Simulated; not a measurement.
# B2Os2Er, a composed functional: a self-consistent calculation at fixed positions

Program: an electronic-structure code (development build), plane waves with its own PAW datasets. The cell is a known structure type with other elements put in, then strained and with its atoms displaced. It was generated, and needn't be a real material.

## Input

Lengths are in Å, energies in eV and positions fractional. Keys for the starting density, mixing and convergence are left out.

```yaml
crystal:
  lattice:
    - [-0.014814, 3.715754, 0.000212]
    - [3.69814, -0.014814, 0.014411]
    - [1.82242, 1.850187, -4.932377]
  atoms:
    - { symbol: B, position: [0.419718, 0.328884, 0.25327] }
    - { symbol: B, position: [0.598753, 0.557818, 0.833506] }
    - { symbol: Os, position: [0.692341, 0.237912, 0.457077] }
    - { symbol: Os, position: [0.186859, 0.726584, 0.493936] }
    - { symbol: Er, position: [0.967437, 0.979477, 0.994578] }
kpoints:
  mp_grid: { grid: [5, 5, 4], shift: [0.5, 0.5, 0.0] }
magnetization:
  spin_polarized: false
scf:
  occupations: { method: gaussian, width: 0.197 }
  lower_state_search: "off"
hamiltonian:
  pseudopotentials: { kind: paw }
  xc: { exchange: { rpbe: 0.72, slater: 0.28 }, correlation: lyp }
basis:
  ecutwfc: 420
```

## Result

- Free energy: -34867.4295 eV per cell, -6973.4859 eV per atom (its zero depends on the PAW datasets)
- Energy extrapolated to zero smearing: -34867.2543 eV per cell
- Valence electrons: 60
- k-points at the start of the run: 51
- Spin: not polarised

Electrons near each atom are the smooth valence density's integral over a sphere (radii in Å: B 1.15, Os 1.40, Er 1.40). The spheres may overlap, only waves up to 11 Å⁻¹ are summed, and the values aren't ionic charges.

| Atom | Electrons |
|---|---|
| B 1 | 3.82 |
| B 2 | 2.64 |
| Os 3 | 15.51 |
| Os 4 | 15.16 |
| Er 5 | 20.20 |

Long-wave Fourier components of the smooth valence density, as its integral over the cell times exp(-iG·r), in electrons:

| h k l | d, Å | Re | Im |
|---|---|---|---|
| 0 0 1 | 4.940 | -5.65 | -3.62 |
| 1 0 0 | 3.478 | 13.0 | 3.57 |
| 1 0 1 | 3.478 | 15.0 | 5.67 |
| 0 1 0 | 3.472 | 12.6 | 1.04 |
| 0 1 1 | 3.454 | 11.2 | 1.92 |
| 1 -1 0 | 2.632 | 0.10 | -4.18 |
| 1 1 1 | 2.611 | 2.16 | -4.65 |
| 0 0 2 | 2.470 | 24.3 | 6.07 |
| 0 1 -1 | 2.469 | 15.5 | 1.60 |
| 1 0 -1 | 2.465 | 11.1 | 1.75 |
| 1 0 2 | 2.464 | 10.4 | 0.86 |
| 0 1 2 | 2.450 | 15.5 | 3.50 |
| 1 -1 1 | 2.328 | 23.8 | 6.58 |
| 1 -1 -1 | 2.317 | 25.5 | 2.01 |

This state isn't known to be the ground state.
